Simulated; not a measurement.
# PtAl2, PBE with spin-orbit coupling: a self-consistent calculation at fixed positions

Program: an electronic-structure code (development build), plane waves with its own PAW datasets. The cell matches entry 9009032 of the Crystallography Open Database, at 1.000 times its volume per atom.

## Input

Lengths are in Å, energies in eV and positions fractional. Keys for the starting density, mixing and convergence are left out.

```yaml
crystal:
  lattice:
    - [0.0, 2.955235, 2.955235]
    - [2.955235, 0.0, 2.955235]
    - [2.955235, 2.955235, 0.0]
  atoms:
    - { symbol: Pt, position: [0.0, 0.0, 0.0] }
    - { symbol: Al, position: [0.25, 0.25, 0.25] }
    - { symbol: Al, position: [0.75, 0.75, 0.75] }
kpoints:
  mp_grid: { grid: [5, 5, 5], shift: [0.0, 0.0, 0.0] }
magnetization:
  noncollinear: true
  spin_orbit: true
scf:
  occupations: { method: gaussian, width: 0.0686 }
hamiltonian:
  pseudopotentials: { kind: paw_fr }
  xc: pbe
basis:
  ecutwfc: 420
```

## Result

- Free energy: -13635.2355 eV per cell, -4545.0785 eV per atom (its zero depends on the PAW datasets)
- Energy extrapolated to zero smearing: -13635.2320 eV per cell
- Valence electrons: 24
- k-points at the start of the run: 10
- Spin: spinor wavefunctions, with every site's spin moment under 0.01 μB

Electrons near each atom are the smooth valence density's integral over a sphere (radii in Å: Pt 1.40, Al 1.40). The spheres may overlap, only waves up to 11 Å⁻¹ are summed, and the values aren't ionic charges.

| Atom | Electrons |
|---|---|
| Pt 1 | 17.33 |
| Al 2 | 2.31 |
| Al 3 | 2.31 |

Long-wave Fourier components of the smooth valence density, as its integral over the cell times exp(-iG·r), in electrons:

| h k l | d, Å | Re | Im |
|---|---|---|---|
| 0 0 1 | 3.412 | 12.1 | 0.00 |
| 0 1 0 | 3.412 | 12.1 | 0.00 |
| 1 0 0 | 3.412 | 12.1 | 0.00 |
| 1 1 1 | 3.412 | 12.1 | 0.00 |
| 0 1 1 | 2.955 | 9.79 | 0.00 |
| 1 0 1 | 2.955 | 9.79 | 0.00 |
| 1 1 0 | 2.955 | 9.79 | 0.00 |
| 0 1 -1 | 2.090 | 6.58 | 0.00 |
| 1 0 -1 | 2.090 | 6.58 | 0.00 |
| 1 1 2 | 2.090 | 6.58 | 0.00 |
| 1 2 1 | 2.090 | 6.58 | 0.00 |
| 1 -1 0 | 2.090 | 6.58 | 0.00 |
| 2 1 1 | 2.090 | 6.58 | 0.00 |
| 0 1 2 | 1.782 | 4.96 | 0.00 |

This state isn't known to be the ground state.
